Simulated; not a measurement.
# La2In2Te4O2, PBE: a self-consistent calculation at fixed positions

Program: an electronic-structure code (development build), plane waves with its own PAW datasets. The cell is a known structure type with other elements put in, then strained and with its atoms displaced. It was generated, and needn't be a real material.

## Input

Lengths are in Å, energies in eV and positions fractional. Keys for the starting density, mixing and convergence are left out.

```yaml
crystal:
  lattice:
    - [4.511612, 0.031524, 0.032487]
    - [0.031614, 4.434045, -0.024593]
    - [0.10133, -0.076491, 13.845785]
  atoms:
    - { symbol: La, position: [0.268082, 0.298689, 0.079264] }
    - { symbol: La, position: [0.776834, 0.752113, 0.912561] }
    - { symbol: In, position: [0.149825, 0.209404, 0.591039] }
    - { symbol: In, position: [0.796642, 0.773452, 0.389315] }
    - { symbol: Te, position: [0.164897, 0.205315, 0.428766] }
    - { symbol: Te, position: [0.722875, 0.754152, 0.590615] }
    - { symbol: Te, position: [0.189698, 0.264851, 0.797585] }
    - { symbol: Te, position: [0.742531, 0.668968, 0.188827] }
    - { symbol: O, position: [0.853375, 0.274525, 0.004015] }
    - { symbol: O, position: [0.191844, 0.760869, 0.984752] }
kpoints:
  mp_grid: { grid: [4, 4, 2], shift: [0.0, 0.5, 0.0] }
magnetization:
  spin_polarized: false
scf:
  occupations: { method: fermi_dirac }
  lower_state_search: "off"
hamiltonian:
  pseudopotentials: { kind: paw }
  xc: pbe
basis:
  ecutwfc: 420
```

## Result

- Free energy: -52757.2290 eV per cell, -5275.7229 eV per atom (its zero depends on the PAW datasets)
- Energy extrapolated to zero smearing: -52757.2255 eV per cell
- Valence electrons: 124
- k-points at the start of the run: 16
- Spin: not polarised

Electrons near each atom are the smooth valence density's integral over a sphere (radii in Å: La 1.40, In 1.40, Te 1.40, O 0.95). The spheres may overlap, only waves up to 11 Å⁻¹ are summed, and the values aren't ionic charges.

| Atom | Electrons |
|---|---|
| La 1 | 8.28 |
| La 2 | 8.27 |
| In 3 | 11.76 |
| In 4 | 11.47 |
| Te 5 | 14.50 |
| Te 6 | 14.17 |
| Te 7 | 14.13 |
| Te 8 | 14.17 |
| O 9 | 5.65 |
| O 10 | 5.66 |

Long-wave Fourier components of the smooth valence density, as its integral over the cell times exp(-iG·r), in electrons:

| h k l | d, Å | Re | Im |
|---|---|---|---|
| 0 0 1 | 13.844 | -7.06 | 1.76 |
| 0 0 2 | 6.922 | 19.7 | -1.62 |
| 0 0 3 | 4.615 | -5.43 | -0.23 |
| 1 0 0 | 4.511 | 22.5 | 3.09 |
| 0 1 0 | 4.434 | -1.92 | -0.46 |
| 1 0 1 | 4.308 | 11.4 | 2.45 |
| 1 0 -1 | 4.271 | -19.5 | -4.28 |
| 0 1 -1 | 4.236 | -24.9 | -3.18 |
| 0 1 1 | 4.209 | 3.07 | 5.85 |
| 1 0 2 | 3.805 | 15.3 | 4.82 |
| 1 0 -2 | 3.754 | -0.45 | -11.6 |
| 0 1 -2 | 3.753 | 2.25 | -8.36 |
| 0 1 2 | 3.715 | 11.2 | 3.96 |
| 0 0 4 | 3.461 | -13.7 | 0.45 |

This state isn't known to be the ground state.
